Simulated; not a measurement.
# Si2Lu2Al, PBE with spin-orbit coupling: a self-consistent calculation at fixed positions

Program: an electronic-structure code (development build), plane waves with its own PAW datasets. The cell is a known structure type with other elements put in, then strained and with its atoms displaced. It was generated, and needn't be a real material.

## Input

Lengths are in Å, energies in eV and positions fractional. Keys for the starting density, mixing and convergence are left out.

```yaml
crystal:
  lattice:
    - [0.001256, -0.000157, 3.932193]
    - [4.179491, -2.802115, 1.967543]
    - [4.179883, 2.804573, -1.964873]
  atoms:
    - { symbol: Si, position: [0.691719, 0.704985, 0.298013] }
    - { symbol: Si, position: [0.131187, 0.337866, 0.711892] }
    - { symbol: Lu, position: [0.518474, 0.680957, 0.691168] }
    - { symbol: Lu, position: [0.534654, 0.307458, 0.361041] }
    - { symbol: Al, position: [0.952369, 0.011719, 0.006347] }
kpoints:
  mp_grid: { grid: [6, 4, 4], shift: [0.5, 0.0, 0.0] }
magnetization:
  noncollinear: true
  spin_orbit: true
scf:
  occupations: { method: fermi_dirac }
hamiltonian:
  pseudopotentials: { kind: paw_fr }
  xc: pbe
basis:
  ecutwfc: 420
```

## Result

- Free energy: -31308.5992 eV per cell, -6261.7198 eV per atom (its zero depends on the PAW datasets)
- Energy extrapolated to zero smearing: -31308.5620 eV per cell
- Valence electrons: 61
- k-points at the start of the run: 48
- Spin: spinor wavefunctions, with every site's spin moment under 0.01 μB

Electrons near each atom are the smooth valence density's integral over a sphere (radii in Å: Si 1.40, Lu 1.40, Al 1.40). The spheres may overlap, only waves up to 11 Å⁻¹ are summed, and the values aren't ionic charges.

| Atom | Electrons |
|---|---|
| Si 1 | 3.92 |
| Si 2 | 3.94 |
| Lu 3 | 23.25 |
| Lu 4 | 23.20 |
| Al 5 | 2.19 |

Long-wave Fourier components of the smooth valence density, as its integral over the cell times exp(-iG·r), in electrons:

| h k l | d, Å | Re | Im |
|---|---|---|---|
| 0 0 1 | 4.657 | -20.8 | 3.49 |
| 0 1 0 | 4.655 | -16.7 | -0.43 |
| 0 1 1 | 4.180 | -18.4 | 2.21 |
| 1 1 0 | 3.559 | 14.2 | -3.35 |
| 1 0 -1 | 3.557 | 15.7 | -1.68 |
| 1 1 -1 | 3.219 | -33.8 | -0.36 |
| 1 0 0 | 3.219 | -34.2 | 6.49 |
| 0 1 -1 | 2.803 | 31.0 | 6.68 |
| 1 1 1 | 2.551 | 16.6 | -4.84 |
| 1 2 0 | 2.551 | 21.2 | -1.59 |
| 1 0 -2 | 2.550 | 16.5 | 2.99 |
| 1 -1 -1 | 2.549 | 20.0 | -0.34 |
| 0 1 2 | 2.496 | 28.8 | -8.65 |
| 0 2 1 | 2.495 | 28.9 | -2.52 |

This state isn't known to be the ground state.
